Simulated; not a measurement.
# Fe4Sb4S4, PBE: a self-consistent calculation at fixed positions

Program: an electronic-structure code (development build), plane waves with its own PAW datasets. The cell is strained, with displaced atoms. It was generated, and needn't be a real material.

## Input

Lengths are in Å, energies in eV and positions fractional. Keys for the starting density, mixing and convergence are left out.

```yaml
crystal:
  lattice:
    - [5.867073, 0.007691, 0.02781]
    - [0.007576, 5.859747, -0.019133]
    - [2.235942, -0.015095, 5.459768]
  atoms:
    - { symbol: Fe, position: [0.676491, 0.020918, 0.298856] }
    - { symbol: Fe, position: [0.309311, 0.521329, 0.216324] }
    - { symbol: Fe, position: [0.317131, 0.98649, 0.6831] }
    - { symbol: Fe, position: [0.688158, 0.488908, 0.818582] }
    - { symbol: Sb, position: [0.176276, 0.113019, 0.117158] }
    - { symbol: Sb, position: [0.847455, 0.621742, 0.355556] }
    - { symbol: Sb, position: [0.841859, 0.874189, 0.842137] }
    - { symbol: Sb, position: [0.129586, 0.373085, 0.626823] }
    - { symbol: S, position: [0.654863, 0.144418, 0.68715] }
    - { symbol: S, position: [0.375982, 0.65221, 0.80565] }
    - { symbol: S, position: [0.348909, 0.862683, 0.339823] }
    - { symbol: S, position: [0.654172, 0.33032, 0.156534] }
kpoints:
  mp_grid: { grid: [4, 3, 4], shift: [0.5, 0.5, 0.0] }
magnetization:
  spin_polarized: false
scf:
  occupations: { method: fermi_dirac }
  lower_state_search: "off"
hamiltonian:
  pseudopotentials: { kind: paw }
  xc: pbe
basis:
  ecutwfc: 420
```

## Result

- Free energy: -47470.2548 eV per cell, -3955.8546 eV per atom (its zero depends on the PAW datasets)
- Energy extrapolated to zero smearing: -47470.2260 eV per cell
- Valence electrons: 148
- k-points at the start of the run: 24
- Spin: not polarised

Electrons near each atom are the smooth valence density's integral over a sphere (radii in Å: Fe 1.40, Sb 1.40, S 1.32). The spheres may overlap, only waves up to 11 Å⁻¹ are summed, and the values aren't ionic charges.

| Atom | Electrons |
|---|---|
| Fe 1 | 16.68 |
| Fe 2 | 16.43 |
| Fe 3 | 16.72 |
| Fe 4 | 16.79 |
| Sb 5 | 13.25 |
| Sb 6 | 13.22 |
| Sb 7 | 13.36 |
| Sb 8 | 13.31 |
| S 9 | 5.74 |
| S 10 | 5.66 |
| S 11 | 5.93 |
| S 12 | 5.85 |

Long-wave Fourier components of the smooth valence density, as its integral over the cell times exp(-iG·r), in electrons:

| h k l | d, Å | Re | Im |
|---|---|---|---|
| 0 1 0 | 5.860 | 1.44 | 0.31 |
| 0 0 1 | 5.449 | -1.63 | 0.40 |
| 1 0 0 | 5.419 | -6.14 | 0.66 |
| 1 0 1 | 4.893 | -4.56 | 5.42 |
| 0 1 -1 | 4.003 | -0.73 | -2.80 |
| 1 1 0 | 3.988 | -13.4 | -2.43 |
| 0 1 1 | 3.977 | -1.40 | 0.21 |
| 1 -1 0 | 3.969 | 6.47 | -1.90 |
| 1 -1 1 | 3.759 | 38.0 | -0.87 |
| 1 1 1 | 3.753 | 41.5 | -1.22 |
| 1 0 -1 | 3.267 | 1.21 | 0.72 |
| 0 2 0 | 2.930 | 42.6 | -2.55 |
| 1 0 2 | 2.926 | -32.6 | -5.71 |
| 2 0 1 | 2.912 | -3.78 | 0.48 |

This state isn't known to be the ground state.
